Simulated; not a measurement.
# Ti2Ir2, a composed functional: a self-consistent calculation at fixed positions

Program: an electronic-structure code (development build), plane waves with its own PAW datasets. The cell is strained, with displaced atoms. It was generated, and needn't be a real material.

## Input

Lengths are in Å, energies in eV and positions fractional. Keys for the starting density, mixing and convergence are left out.

```yaml
crystal:
  lattice:
    - [4.194248, 0.011299, -0.002871]
    - [0.011299, 4.19928, -0.000308]
    - [-0.002409, -0.000258, 3.548068]
  atoms:
    - { symbol: Ti, position: [0.007061, 0.49689, 0.509725] }
    - { symbol: Ti, position: [0.499998, 0.01142, 0.564166] }
    - { symbol: Ir, position: [0.944939, 0.99995, 0.98699] }
    - { symbol: Ir, position: [0.491831, 0.492204, 0.005388] }
kpoints:
  mp_grid: { grid: [4, 4, 5], shift: [0.0, 0.5, 0.5] }
magnetization:
  spin_polarized: false
scf:
  occupations: { method: fermi_dirac }
  lower_state_search: "off"
hamiltonian:
  pseudopotentials: { kind: paw }
  xc:
    exchange: { pbe: { weight: 1.0, kappa: 1.242, mu: 0.1768 } }
    correlation: { pbe: { weight: 1.0, beta: 0.0409 } }
basis:
  ecutwfc: 420
```

## Result

- Free energy: -28781.1988 eV per cell, -7195.2997 eV per atom (its zero depends on the PAW datasets)
- Energy extrapolated to zero smearing: -28781.1261 eV per cell
- Valence electrons: 58
- k-points at the start of the run: 40
- Spin: not polarised

Electrons near each atom are the smooth valence density's integral over a sphere (radii in Å: Ti 1.40, Ir 1.40). The spheres may overlap, only waves up to 11 Å⁻¹ are summed, and the values aren't ionic charges.

| Atom | Electrons |
|---|---|
| Ti 1 | 11.05 |
| Ti 2 | 11.23 |
| Ir 3 | 16.10 |
| Ir 4 | 16.06 |

Long-wave Fourier components of the smooth valence density, as the integral over the cell of the density times exp(-iG·r), in electrons:

| h k l | d, Å | Re | Im |
|---|---|---|---|
| 0 1 0 | 4.199 | 0.01 | -1.46 |
| 1 0 0 | 4.194 | -0.77 | 3.30 |
| 0 0 1 | 3.548 | 7.18 | 4.35 |
| 1 1 0 | 2.975 | 4.68 | 5.12 |
| 1 -1 0 | 2.960 | 4.70 | 3.34 |
| 1 0 -1 | 2.711 | -0.81 | 4.09 |
| 0 1 -1 | 2.710 | 0.34 | -3.14 |
| 0 1 1 | 2.710 | 0.70 | 3.42 |
| 1 0 1 | 2.707 | -1.30 | 1.60 |
| 1 1 -1 | 2.281 | 24.6 | 4.80 |
| 1 1 1 | 2.279 | 23.9 | 0.35 |
| 1 -1 -1 | 2.274 | 24.3 | 4.61 |
| 1 -1 1 | 2.272 | 24.1 | 0.18 |
| 0 2 0 | 2.100 | 22.5 | 0.08 |

This state isn't known to be the ground state.
